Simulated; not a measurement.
# NaO2Rh, PBE with spin-orbit coupling: a self-consistent calculation at fixed positions

Program: an electronic-structure code (development build), plane waves with its own PAW datasets. The cell is strained, with displaced atoms. It was generated, and needn't be a real material.

## Input

Lengths are in Å, energies in eV and positions fractional. Keys for the starting density, mixing and convergence are left out.

```yaml
crystal:
  lattice:
    - [3.150483, 0.003022, -0.000389]
    - [-1.572624, 2.739056, -0.002729]
    - [-0.002395, -1.832684, 5.269081]
  atoms:
    - { symbol: Na, position: [0.017157, 0.94401, 0.005005] }
    - { symbol: O, position: [0.333464, 0.545798, 0.725732] }
    - { symbol: O, position: [0.722988, 0.524361, 0.255703] }
    - { symbol: Rh, position: [0.479361, 0.001956, 0.487914], spin: 1, spin_axis: [-0.00043, -0.32851, 0.9445] }
kpoints:
  mp_grid: { grid: [7, 7, 4], shift: [0.0, 0.0, 0.5] }
magnetization:
  noncollinear: true
  spin_orbit: true
scf:
  occupations: { method: fermi_dirac }
hamiltonian:
  pseudopotentials: { kind: paw_fr }
  xc: pbe
basis:
  ecutwfc: 420
```

## Result

- Free energy: -9024.6584 eV per cell, -2256.1646 eV per atom (its zero depends on the PAW datasets)
- Energy extrapolated to zero smearing: -9024.6526 eV per cell
- Valence electrons: 38
- k-points at the start of the run: 196
- Spin: spinor wavefunctions, with every site's spin moment under 0.01 μB

Electrons near each atom are the smooth valence density's integral over a sphere (radii in Å: Na 1.40, O 0.95, Rh 1.40). The spheres may overlap, only waves up to 11 Å⁻¹ are summed, and the values aren't ionic charges.

| Atom | Electrons |
|---|---|
| Na 1 | 8.71 |
| O 2 | 5.57 |
| O 3 | 5.59 |
| Rh 4 | 16.13 |

Long-wave Fourier components of the smooth valence density, as the integral over the cell of the density times exp(-iG·r), in electrons:

| h k l | d, Å | Re | Im |
|---|---|---|---|
| 0 0 1 | 5.267 | -7.37 | -1.39 |
| 0 1 -1 | 2.701 | -2.44 | 2.90 |
| 1 0 0 | 2.693 | -5.98 | -1.42 |
| 1 -1 0 | 2.689 | -1.57 | -4.10 |
| 0 0 2 | 2.634 | 7.72 | 0.12 |
| 0 1 0 | 2.587 | 7.40 | 3.81 |
| 1 0 -1 | 2.584 | 8.46 | 1.71 |
| 1 -1 1 | 2.580 | 6.78 | -1.73 |
| 0 1 -2 | 2.254 | 19.4 | -1.19 |
| 1 0 1 | 2.247 | 20.0 | 0.05 |
| 1 -1 -1 | 2.244 | 19.5 | -1.98 |
| 1 0 -2 | 2.069 | 1.39 | -1.01 |
| 0 1 1 | 2.068 | -1.79 | 1.25 |
| 1 -1 2 | 2.066 | -2.68 | -4.89 |

This state isn't known to be the ground state.
